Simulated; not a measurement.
# Si4S4Hf4, a composed functional: a self-consistent calculation at fixed positions

Program: an electronic-structure code (development build), plane waves with its own PAW datasets. The cell is a known structure type with other elements put in, at an estimated volume, with no exact symmetry. It was generated, and needn't be a real material.

## Input

Lengths are in Å, energies in eV and positions fractional. Keys for the starting density, mixing and convergence are left out.

```yaml
crystal:
  lattice:
    - [6.85373723, -0.04171119, -0.04918406]
    - [-0.02085609, 3.55664977, -0.02334507]
    - [3.37097862, -0.0739119, 7.79359268]
  atoms:
    - { symbol: Si, position: [0.998734, 0.992131, 0.005185] }
    - { symbol: Si, position: [0.500376, 0.006274, 0.999363] }
    - { symbol: Si, position: [0.251528, 0.500472, 0.003163] }
    - { symbol: Si, position: [0.753279, 0.486026, 0.996542] }
    - { symbol: S, position: [0.191467, 0.510493, 0.615679] }
    - { symbol: S, position: [0.697116, 0.495078, 0.616689] }
    - { symbol: S, position: [0.054363, 0.010054, 0.389398] }
    - { symbol: S, position: [0.553265, 0.009804, 0.37628] }
    - { symbol: Hf, position: [0.362328, 0.501536, 0.274135] }
    - { symbol: Hf, position: [0.859092, 0.48881, 0.27132] }
    - { symbol: Hf, position: [0.379221, 0.988512, 0.732004] }
    - { symbol: Hf, position: [0.88275, 0.996804, 0.73666] }
kpoints:
  mp_grid: { grid: [3, 5, 3], shift: [0.0, 0.0, 0.0] }
magnetization:
  spin_polarized: false
scf:
  occupations: { method: fermi_dirac }
  lower_state_search: "off"
hamiltonian:
  pseudopotentials: { kind: paw }
  xc: { exchange: { rpw86: 0.39, b88: 0.61 }, correlation: pbesol }
basis:
  ecutwfc: 420
```

## Result

- Free energy: -69378.9802 eV per cell, -5781.5817 eV per atom (its zero depends on the PAW datasets)
- Energy extrapolated to zero smearing: -69378.9366 eV per cell
- Valence electrons: 144
- k-points at the start of the run: 23
- Spin: not polarised

Electrons near each atom are the smooth valence density's integral over a sphere (radii in Å: Si 1.40, S 1.32, Hf 1.40). The spheres may overlap, only waves up to 11 Å⁻¹ are summed, and the values aren't ionic charges.

| Atom | Electrons |
|---|---|
| Si 1 | 3.82 |
| Si 2 | 3.81 |
| Si 3 | 3.80 |
| Si 4 | 3.83 |
| S 5 | 5.60 |
| S 6 | 5.56 |
| S 7 | 5.57 |
| S 8 | 5.62 |
| Hf 9 | 24.19 |
| Hf 10 | 24.16 |
| Hf 11 | 24.13 |
| Hf 12 | 24.20 |

Long-wave Fourier components of the smooth valence density, as the integral over the cell of the density times exp(-iG·r), in electrons:

| h k l | d, Å | Re | Im |
|---|---|---|---|
| 0 0 1 | 7.817 | -14.0 | 0.13 |
| 1 0 0 | 6.310 | 0.19 | -0.01 |
| 1 0 1 | 6.243 | 0.98 | 1.90 |
| 1 0 -1 | 4.177 | -0.10 | -0.11 |
| 1 0 2 | 4.120 | -0.16 | -0.56 |
| 0 0 2 | 3.909 | -68.8 | 3.36 |
| 0 1 0 | 3.556 | 0.00 | 0.16 |
| 0 1 -1 | 3.254 | 4.78 | -64.5 |
| 0 1 1 | 3.221 | -1.46 | 64.3 |
| 2 0 0 | 3.155 | -3.64 | 64.0 |
| 2 0 2 | 3.122 | 0.40 | -62.9 |
| 1 -1 1 | 3.112 | 0.73 | 0.42 |
| 1 -1 0 | 3.106 | -1.62 | 0.88 |
| 1 1 0 | 3.091 | 2.63 | -1.85 |

This state isn't known to be the ground state.
